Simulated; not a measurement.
# CsHgBr3, PBE: a self-consistent calculation at fixed positions

Program: an electronic-structure code (development build), plane waves with its own PAW datasets. The cell matches entry 1010118 of the Crystallography Open Database, at 1.010 times its volume per atom.

## Input

Lengths are in Å, energies in eV and positions fractional. Keys for the starting density, mixing and convergence are left out.

```yaml
crystal:
  lattice:
    - [5.78866181, 0.0, 0.0]
    - [0.0, 5.78866181, 0.0]
    - [0.0, 0.0, 5.78866181]
  atoms:
    - { symbol: Cs, position: [0.0, 0.0, 0.0] }
    - { symbol: Hg, position: [0.5, 0.5, 0.5] }
    - { symbol: Br, position: [0.0, 0.5, 0.5] }
    - { symbol: Br, position: [0.5, 0.0, 0.5] }
    - { symbol: Br, position: [0.5, 0.5, 0.0] }
kpoints:
  mp_grid: { grid: [3, 3, 3], shift: [0.5, 0.5, 0.5] }
magnetization:
  spin_polarized: true
scf:
  occupations: { method: fermi_dirac }
hamiltonian:
  pseudopotentials: { kind: paw }
  xc: pbe
basis:
  ecutwfc: 420
```

## Result

- Free energy: -27838.7035 eV per cell, -5567.7407 eV per atom (its zero depends on the PAW datasets)
- Energy extrapolated to zero smearing: -27838.6916 eV per cell
- Valence electrons: 50
- k-points at the start of the run: 4
- Spin: collinear, with every site's spin moment under 0.01 μB

Electrons near each atom are the smooth valence density's integral over a sphere (radii in Å: Cs 1.40, Hg 1.40, Br 1.40). The spheres may overlap, only waves up to 11 Å⁻¹ are summed, and the values aren't ionic charges.

| Atom | Electrons |
|---|---|
| Cs 1 | 6.67 |
| Hg 2 | 18.34 |
| Br 3 | 6.01 |
| Br 4 | 6.01 |
| Br 5 | 6.01 |

Long-wave Fourier components of the smooth valence density, as its integral over the cell times exp(-iG·r), in electrons:

| h k l | d, Å | Re | Im |
|---|---|---|---|
| 0 0 1 | 5.789 | -16.4 | 0.00 |
| 0 1 0 | 5.789 | -16.4 | 0.00 |
| 1 0 0 | 5.789 | -16.4 | 0.00 |
| 0 1 1 | 4.093 | 15.5 | 0.00 |
| 0 1 -1 | 4.093 | 15.5 | 0.00 |
| 1 0 1 | 4.093 | 15.5 | 0.00 |
| 1 0 -1 | 4.093 | 15.5 | 0.00 |
| 1 1 0 | 4.093 | 15.5 | 0.00 |
| 1 -1 0 | 4.093 | 15.5 | 0.00 |
| 1 1 1 | 3.342 | 0.41 | 0.00 |
| 1 1 -1 | 3.342 | 0.41 | 0.00 |
| 1 -1 1 | 3.342 | 0.41 | 0.00 |
| 1 -1 -1 | 3.342 | 0.41 | 0.00 |
| 0 0 2 | 2.894 | 22.8 | 0.00 |

This state isn't known to be the ground state.
